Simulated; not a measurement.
# As4Ge2Br2, PBE: a self-consistent calculation at fixed positions

Program: an electronic-structure code (development build), plane waves with its own PAW datasets. The cell is a known structure type with other elements put in, at an estimated volume. It was generated, and needn't be a real material.

## Input

Lengths are in Å, energies in eV and positions fractional. Keys for the starting density, mixing and convergence are left out.

```yaml
crystal:
  lattice:
    - [0.0, 5.998113, 0.0]
    - [5.998113, 0.0, 0.0]
    - [2.999057, 2.999057, -5.897616]
  atoms:
    - { symbol: As, position: [0.375, 0.389, 0.75] }
    - { symbol: As, position: [0.611, 0.125, 0.25] }
    - { symbol: As, position: [0.875, 0.861, 0.75] }
    - { symbol: As, position: [0.139, 0.625, 0.25] }
    - { symbol: Ge, position: [0.5, 0.5, 0.0] }
    - { symbol: Ge, position: [0.25, 0.75, 0.5] }
    - { symbol: Br, position: [0.0, 0.0, 0.0] }
    - { symbol: Br, position: [0.75, 0.25, 0.5] }
kpoints:
  mp_grid: { grid: [4, 4, 3], shift: [0.0, 0.0, 0.5] }
magnetization:
  spin_polarized: false
scf:
  occupations: { method: fermi_dirac, width: 0.0162 }
  lower_state_search: "off"
hamiltonian:
  pseudopotentials: { kind: paw }
  xc: pbe
basis:
  ecutwfc: 420
```

## Result

- Free energy: -33576.5865 eV per cell, -4197.0733 eV per atom (its zero depends on the PAW datasets)
- Energy extrapolated to zero smearing: -33576.5854 eV per cell
- Valence electrons: 102
- k-points at the start of the run: 17
- Spin: not polarised

Electrons near each atom are the smooth valence density's integral over a sphere (radii in Å: As 1.40, Ge 1.40, Br 1.40). The spheres may overlap, only waves up to 11 Å⁻¹ are summed, and the values aren't ionic charges.

| Atom | Electrons |
|---|---|
| As 1 | 13.95 |
| As 2 | 13.96 |
| As 3 | 13.96 |
| As 4 | 13.95 |
| Ge 5 | 12.97 |
| Ge 6 | 12.97 |
| Br 7 | 6.16 |
| Br 8 | 6.16 |

Long-wave Fourier components of the smooth valence density, as its integral over the cell times exp(-iG·r), in electrons:

| h k l | d, Å | Re | Im |
|---|---|---|---|
| 0 1 0 | 5.346 | -8.55 | 8.55 |
| 0 1 1 | 5.346 | -8.55 | -8.55 |
| 1 0 0 | 5.346 | -8.55 | -8.55 |
| 1 0 1 | 5.346 | -8.55 | 8.55 |
| 1 -1 1 | 3.443 | 27.7 | 43.3 |
| 1 -1 -1 | 3.443 | 27.7 | -43.3 |
| 1 1 0 | 3.443 | 27.7 | 43.2 |
| 1 1 2 | 3.443 | 27.7 | -43.2 |
| 0 1 2 | 3.288 | -5.57 | 5.57 |
| 0 1 -1 | 3.288 | -5.57 | -5.57 |
| 1 0 2 | 3.288 | -5.57 | -5.57 |
| 1 0 -1 | 3.288 | -5.57 | 5.57 |
| 0 2 1 | 2.999 | -14.8 | -0.01 |
| 2 0 1 | 2.999 | -14.8 | -0.01 |

This state isn't known to be the ground state.
